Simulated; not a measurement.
# Sb6SrPb, HSE06: a self-consistent calculation at fixed positions

Program: an electronic-structure code (development build), plane waves with its own PAW datasets. The cell is a known structure type with other elements put in, at an estimated volume. It was generated, and needn't be a real material.

## Input

Lengths are in Å, energies in eV and positions fractional. Keys for the starting density, mixing and convergence are left out.

```yaml
crystal:
  lattice:
    - [6.060566, 0.0, 0.0]
    - [-0.720745, 6.017558, 0.0]
    - [-0.720745, -0.812225, 5.96249]
  atoms:
    - { symbol: Sb, position: [0.272, 0.272, 0.861] }
    - { symbol: Sb, position: [0.861, 0.272, 0.272] }
    - { symbol: Sb, position: [0.272, 0.861, 0.272] }
    - { symbol: Sb, position: [0.728, 0.728, 0.139] }
    - { symbol: Sb, position: [0.728, 0.139, 0.728] }
    - { symbol: Sb, position: [0.139, 0.728, 0.728] }
    - { symbol: Sr, position: [0.5, 0.5, 0.5] }
    - { symbol: Pb, position: [0.0, 0.0, 0.0] }
kpoints:
  mp_grid: { grid: [2, 2, 2], shift: [0, 0, 0] }
magnetization:
  spin_polarized: false
scf:
  occupations: { method: fermi_dirac, width: 0.021 }
hamiltonian:
  pseudopotentials: { kind: paw }
  xc: hse06
basis:
  ecutwfc: 420
```

## Result

The hybrid ran on the mesh above. Its free energy and density were then corrected to a 3×3×3 mesh, by adding the change that a PBE run showed between the two meshes.

- Free energy: -54379.1571 eV per cell, -6797.3946 eV per atom (its zero depends on the PAW datasets)
- Valence electrons: 114
- k-points at the start of the run: 4
- Spin: not polarised

Electrons near each atom are the smooth valence density's integral over a sphere (radii in Å: Sb 1.40, Sr 1.40, Pb 1.40). The spheres may overlap, only waves up to 11 Å⁻¹ are summed, and the values aren't ionic charges.

| Atom | Electrons |
|---|---|
| Sb 1 | 13.22 |
| Sb 2 | 13.22 |
| Sb 3 | 13.22 |
| Sb 4 | 13.22 |
| Sb 5 | 13.22 |
| Sb 6 | 13.22 |
| Sr 7 | 8.14 |
| Pb 8 | 13.07 |

Long-wave Fourier components of the smooth valence density, as its integral over the cell times exp(-iG·r), in electrons:

| h k l | d, Å | Re | Im |
|---|---|---|---|
| 0 0 1 | 5.963 | 13.1 | 0.00 |
| 1 0 0 | 5.963 | 13.1 | 0.00 |
| 0 1 0 | 5.963 | 13.1 | 0.00 |
| 1 0 -1 | 4.533 | 0.86 | 0.00 |
| 0 1 -1 | 4.533 | 0.86 | 0.00 |
| 1 -1 0 | 4.533 | 0.86 | 0.00 |
| 0 1 1 | 3.958 | 23.5 | 0.00 |
| 1 0 1 | 3.958 | 23.5 | 0.00 |
| 1 1 0 | 3.958 | 23.5 | 0.00 |
| 1 1 -1 | 3.609 | 21.1 | 0.00 |
| 1 -1 1 | 3.609 | 21.1 | 0.00 |
| 1 -1 -1 | 3.609 | 21.1 | 0.00 |
| 1 1 1 | 3.055 | -41.7 | 0.00 |
| 0 0 2 | 2.981 | -25.1 | 0.00 |

This state isn't known to be the ground state.
